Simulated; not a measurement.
# Cu3O7PrBa2, a composed functional: a self-consistent calculation at fixed positions

Program: an electronic-structure code (development build), plane waves with its own PAW datasets. The cell is strained, with displaced atoms. It was generated, and needn't be a real material.

## Input

Lengths are in Å, energies in eV and positions fractional. Keys for the starting density, mixing and convergence are left out.

```yaml
crystal:
  lattice:
    - [3.809915, -0.006779, -0.134353]
    - [-0.006891, 3.949402, 0.010284]
    - [-0.407157, 0.03066, 11.927242]
  atoms:
    - { symbol: Cu, position: [0.002481, 0.996869, 0.000713] }
    - { symbol: O, position: [0.001418, 0.494288, 0.999477] }
    - { symbol: O, position: [0.502094, 0.011942, 0.383654] }
    - { symbol: O, position: [0.498985, 0.997097, 0.615705] }
    - { symbol: O, position: [0.995637, 0.498687, 0.362692] }
    - { symbol: O, position: [0.989245, 0.507635, 0.636214] }
    - { symbol: Pr, position: [0.50302, 0.489257, 0.49644] }
    - { symbol: Ba, position: [0.50334, 0.502001, 0.184418] }
    - { symbol: Ba, position: [0.505126, 0.498246, 0.823414] }
    - { symbol: Cu, position: [0.99308, 0.997125, 0.353471] }
    - { symbol: Cu, position: [0.005896, 0.990948, 0.651123] }
    - { symbol: O, position: [0.017311, 0.998512, 0.166613] }
    - { symbol: O, position: [0.992856, 0.0054, 0.833937] }
kpoints:
  mp_grid: { grid: [5, 5, 2], shift: [0.5, 0.0, 0.5] }
magnetization:
  spin_polarized: false
scf:
  occupations: { method: methfessel_paxton, width: 0.2579 }
  lower_state_search: "off"
hamiltonian:
  pseudopotentials: { kind: paw }
  xc:
    exchange: { pbe: { weight: 1.0, kappa: 0.903, mu: 0.2006 } }
    correlation: pbe
basis:
  ecutwfc: 420
```

## Result

- Free energy: -42605.6306 eV per cell, -3277.3562 eV per atom (its zero depends on the PAW datasets)
- Energy extrapolated to zero smearing: -42605.6271 eV per cell
- Valence electrons: 132
- k-points at the start of the run: 25
- Spin: not polarised

Electrons near each atom are the smooth valence density's integral over a sphere (radii in Å: Cu 1.40, O 0.95, Pr 1.40, Ba 1.40). The spheres may overlap, only waves up to 11 Å⁻¹ are summed, and the values aren't ionic charges.

| Atom | Electrons |
|---|---|
| Cu 1 | 18.88 |
| O 2 | 5.58 |
| O 3 | 5.67 |
| O 4 | 5.64 |
| O 5 | 5.65 |
| O 6 | 5.64 |
| Pr 7 | 10.45 |
| Ba 8 | 7.41 |
| Ba 9 | 7.40 |
| Cu 10 | 19.14 |
| Cu 11 | 19.10 |
| O 12 | 5.59 |
| O 13 | 5.60 |

Long-wave Fourier components of the smooth valence density, as the integral over the cell of the density times exp(-iG·r), in electrons:

| h k l | d, Å | Re | Im |
|---|---|---|---|
| 0 0 1 | 11.905 | -12.5 | -0.26 |
| 0 0 2 | 5.953 | 7.39 | 1.10 |
| 0 0 3 | 3.969 | 37.7 | -1.06 |
| 0 1 0 | 3.949 | 35.0 | 0.60 |
| 1 0 0 | 3.803 | 45.4 | 0.41 |
| 0 1 1 | 3.754 | -1.52 | 0.38 |
| 0 1 -1 | 3.743 | -0.04 | -0.48 |
| 1 0 -1 | 3.698 | 11.1 | -1.35 |
| 1 0 1 | 3.552 | 11.2 | -0.43 |
| 1 0 -2 | 3.311 | 4.37 | 0.15 |
| 0 1 2 | 3.299 | -0.46 | -1.07 |
| 0 1 -2 | 3.283 | -3.51 | -0.25 |
| 1 0 2 | 3.109 | 0.83 | -0.49 |
| 0 0 4 | 2.976 | -22.5 | 1.63 |

This state isn't known to be the ground state. Spin polarisation was switched off, and a magnetic state may lie much lower.
